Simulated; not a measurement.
# O2LiRh, r2SCAN with spin-orbit coupling: a self-consistent calculation at fixed positions

Program: an electronic-structure code (development build), plane waves with its own PAW datasets. The cell is a known structure type with other elements put in, at an estimated volume. It was generated, and needn't be a real material.

## Input

Lengths are in Å, energies in eV and positions fractional. Keys for the starting density, mixing and convergence are left out.

```yaml
crystal:
  lattice:
    - [2.887534, 0.0, 0.0]
    - [-1.443767, 2.500678, 0.0]
    - [0.0, -1.667116, 4.788041]
  atoms:
    - { symbol: O, position: [0.2416, 0.4832, 0.7248] }
    - { symbol: O, position: [0.7584, 0.5168, 0.2752] }
    - { symbol: Li, position: [0.0, 0.0, 0.0] }
    - { symbol: Rh, position: [0.5, 0.0, 0.5], spin: 1, spin_axis: [0.0, -0.32882, 0.94439] }
kpoints:
  mp_grid: { grid: [7, 7, 4], shift: [0.0, 0.0, 0.5] }
magnetization:
  noncollinear: true
  spin_orbit: true
scf:
  occupations: { method: fermi_dirac }
hamiltonian:
  pseudopotentials: { kind: paw_fr }
  xc: r2scan
basis:
  ecutwfc: 500
```

## Result

- Free energy: -7750.7803 eV per cell, -1937.6951 eV per atom (its zero depends on the PAW datasets)
- Energy extrapolated to zero smearing: -7750.7803 eV per cell
- Valence electrons: 32
- k-points at the start of the run: 56
- Spin: spinor wavefunctions, with every site's spin moment under 0.01 μB

Electrons near each atom are the smooth valence density's integral over a sphere (radii in Å: O 0.95, Li 1.40, Rh 1.40). The spheres may overlap, only waves up to 11 Å⁻¹ are summed, and the values aren't ionic charges.

| Atom | Electrons |
|---|---|
| O 1 | 5.83 |
| O 2 | 5.83 |
| Li 3 | 3.31 |
| Rh 4 | 17.21 |

Long-wave Fourier components of the smooth valence density, as its integral over the cell times exp(-iG·r), in electrons:

| h k l | d, Å | Re | Im |
|---|---|---|---|
| 0 0 1 | 4.788 | -13.2 | 0.00 |
| 1 0 0 | 2.464 | -6.79 | 0.00 |
| 1 -1 0 | 2.464 | -6.79 | 0.00 |
| 0 1 -1 | 2.464 | -6.79 | 0.00 |
| 0 0 2 | 2.394 | 3.09 | 0.00 |
| 0 1 0 | 2.362 | 2.70 | 0.00 |
| 1 0 -1 | 2.362 | 2.70 | 0.00 |
| 1 -1 1 | 2.362 | 2.70 | 0.00 |
| 1 0 1 | 2.052 | 14.6 | 0.00 |
| 1 -1 -1 | 2.052 | 14.6 | 0.00 |
| 0 1 -2 | 2.052 | 14.6 | 0.00 |
| 0 1 1 | 1.886 | -3.30 | 0.00 |
| 1 0 -2 | 1.886 | -3.30 | 0.00 |
| 1 -1 2 | 1.886 | -3.30 | 0.00 |

This state isn't known to be the ground state.
